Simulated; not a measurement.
# H4K2N2, r2SCAN: a self-consistent calculation at fixed positions

Program: an electronic-structure code (development build), plane waves with its own PAW datasets. The cell is strained, with displaced atoms. It was generated, and needn't be a real material.

## Input

Lengths are in Å, energies in eV and positions fractional. Keys for the starting density, mixing and convergence are left out.

```yaml
crystal:
  lattice:
    - [4.617125, -0.032424, 0.030498]
    - [-0.027602, 4.002805, -0.021332]
    - [-0.591965, -0.029384, 6.258557]
  atoms:
    - { symbol: H, position: [0.290879, 0.04227, 0.878708] }
    - { symbol: H, position: [0.7096, 0.53827, 0.121269] }
    - { symbol: H, position: [0.710381, 0.957444, 0.118572] }
    - { symbol: H, position: [0.288695, 0.457661, 0.879213] }
    - { symbol: K, position: [0.228721, 0.250959, 0.296743] }
    - { symbol: K, position: [0.771468, 0.749885, 0.704605] }
    - { symbol: "N", position: [0.2921, 0.255047, 0.779538] }
    - { symbol: "N", position: [0.705833, 0.750779, 0.22586] }
kpoints:
  mp_grid: { grid: [4, 5, 3], shift: [0.0, 0.5, 0.0] }
magnetization:
  spin_polarized: false
scf:
  occupations: { method: cold, width: 0.0157 }
  lower_state_search: "off"
hamiltonian:
  pseudopotentials: { kind: paw }
  xc: r2scan
basis:
  ecutwfc: 500
```

## Result

- Free energy: -3921.4481 eV per cell, -490.1810 eV per atom (its zero depends on the PAW datasets)
- Energy extrapolated to zero smearing: -3921.4481 eV per cell
- Valence electrons: 32
- k-points at the start of the run: 31
- Spin: not polarised

Electrons near each atom are the smooth valence density's integral over a sphere (radii in Å: H 0.66, K 1.40, N 1.02). The spheres may overlap, only waves up to 11 Å⁻¹ are summed, and the values aren't ionic charges.

| Atom | Electrons |
|---|---|
| H 1 | 0.91 |
| H 2 | 0.89 |
| H 3 | 0.89 |
| H 4 | 0.97 |
| K 5 | 7.82 |
| K 6 | 7.82 |
| N 7 | 5.14 |
| N 8 | 5.08 |

Long-wave Fourier components of the smooth valence density, as the integral over the cell of the density times exp(-iG·r), in electrons:

| h k l | d, Å | Re | Im |
|---|---|---|---|
| 0 0 1 | 6.262 | -0.27 | 0.00 |
| 1 0 0 | 4.599 | -1.35 | -0.02 |
| 0 1 0 | 4.002 | -0.16 | -0.03 |
| 1 0 -1 | 3.872 | 0.53 | -0.14 |
| 1 0 1 | 3.561 | -3.02 | -0.01 |
| 0 1 -1 | 3.389 | 2.30 | 0.01 |
| 0 1 1 | 3.356 | -2.30 | -0.20 |
| 0 0 2 | 3.131 | -15.7 | 0.31 |
| 1 -1 0 | 3.042 | 17.8 | 0.19 |
| 1 1 0 | 2.997 | -17.5 | 0.12 |
| 1 -1 -1 | 2.791 | -4.26 | -0.07 |
| 1 1 -1 | 2.775 | 4.36 | 0.05 |
| 1 0 -2 | 2.701 | -8.34 | -0.04 |
| 1 -1 1 | 2.684 | 1.67 | 0.05 |

This state isn't known to be the ground state.
